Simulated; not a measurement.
# Al2Ag2, LDA: a self-consistent calculation at fixed positions

Program: an electronic-structure code (development build), plane waves with its own PAW datasets. The cell is strained, with displaced atoms. It was generated, and needn't be a real material.

## Input

Lengths are in Å, energies in eV and positions fractional. Keys for the starting density, mixing and convergence are left out.

```yaml
crystal:
  lattice:
    - [2.900075, -0.162157, -0.04441]
    - [-1.59047, 2.728671, 0.020978]
    - [-1.630602, 0.959341, 9.084264]
  atoms:
    - { symbol: Al, position: [0.35125, 0.637092, 0.133292] }
    - { symbol: Al, position: [0.659016, 0.400911, 0.869684] }
    - { symbol: Ag, position: [0.891513, 0.075541, 0.636607] }
    - { symbol: Ag, position: [0.088725, 0.877916, 0.366496] }
kpoints:
  mp_grid: { grid: [7, 7, 2], shift: [0.5, 0.0, 0.0] }
magnetization:
  spin_polarized: false
scf:
  occupations: { method: fermi_dirac }
  lower_state_search: "off"
hamiltonian:
  pseudopotentials: { kind: paw }
  xc: lda
basis:
  ecutwfc: 420
```

## Result

- Free energy: -15942.0523 eV per cell, -3985.5131 eV per atom (its zero depends on the PAW datasets)
- Energy extrapolated to zero smearing: -15942.0238 eV per cell
- Valence electrons: 44
- k-points at the start of the run: 50
- Spin: not polarised

Electrons near each atom are the smooth valence density's integral over a sphere (radii in Å: Al 1.40, Ag 1.40). The spheres may overlap, only waves up to 11 Å⁻¹ are summed, and the values aren't ionic charges.

| Atom | Electrons |
|---|---|
| Al 1 | 2.07 |
| Al 2 | 2.07 |
| Ag 3 | 18.14 |
| Ag 4 | 18.14 |

Long-wave Fourier components of the smooth valence density, as its integral over the cell times exp(-iG·r), in electrons:

| h k l | d, Å | Re | Im |
|---|---|---|---|
| 0 0 1 | 9.059 | -20.5 | 0.20 |
| 0 0 2 | 4.530 | -4.19 | 0.08 |
| 0 0 3 | 3.020 | 20.2 | -0.59 |
| 1 -1 -1 | 2.650 | 10.8 | -0.88 |
| 0 1 0 | 2.624 | 17.9 | 2.73 |
| 1 -1 0 | 2.594 | 7.21 | -0.62 |
| 0 1 1 | 2.586 | -2.20 | -0.30 |
| 1 -1 -2 | 2.496 | -21.3 | 1.34 |
| 0 1 -1 | 2.460 | -20.6 | -3.19 |
| 1 0 0 | 2.408 | 16.8 | 1.06 |
| 1 0 -1 | 2.397 | -2.06 | -0.15 |
| 0 1 2 | 2.368 | -13.8 | -1.77 |
| 1 -1 1 | 2.362 | -18.7 | 1.77 |
| 0 0 4 | 2.265 | -18.6 | 0.73 |

This state isn't known to be the ground state.
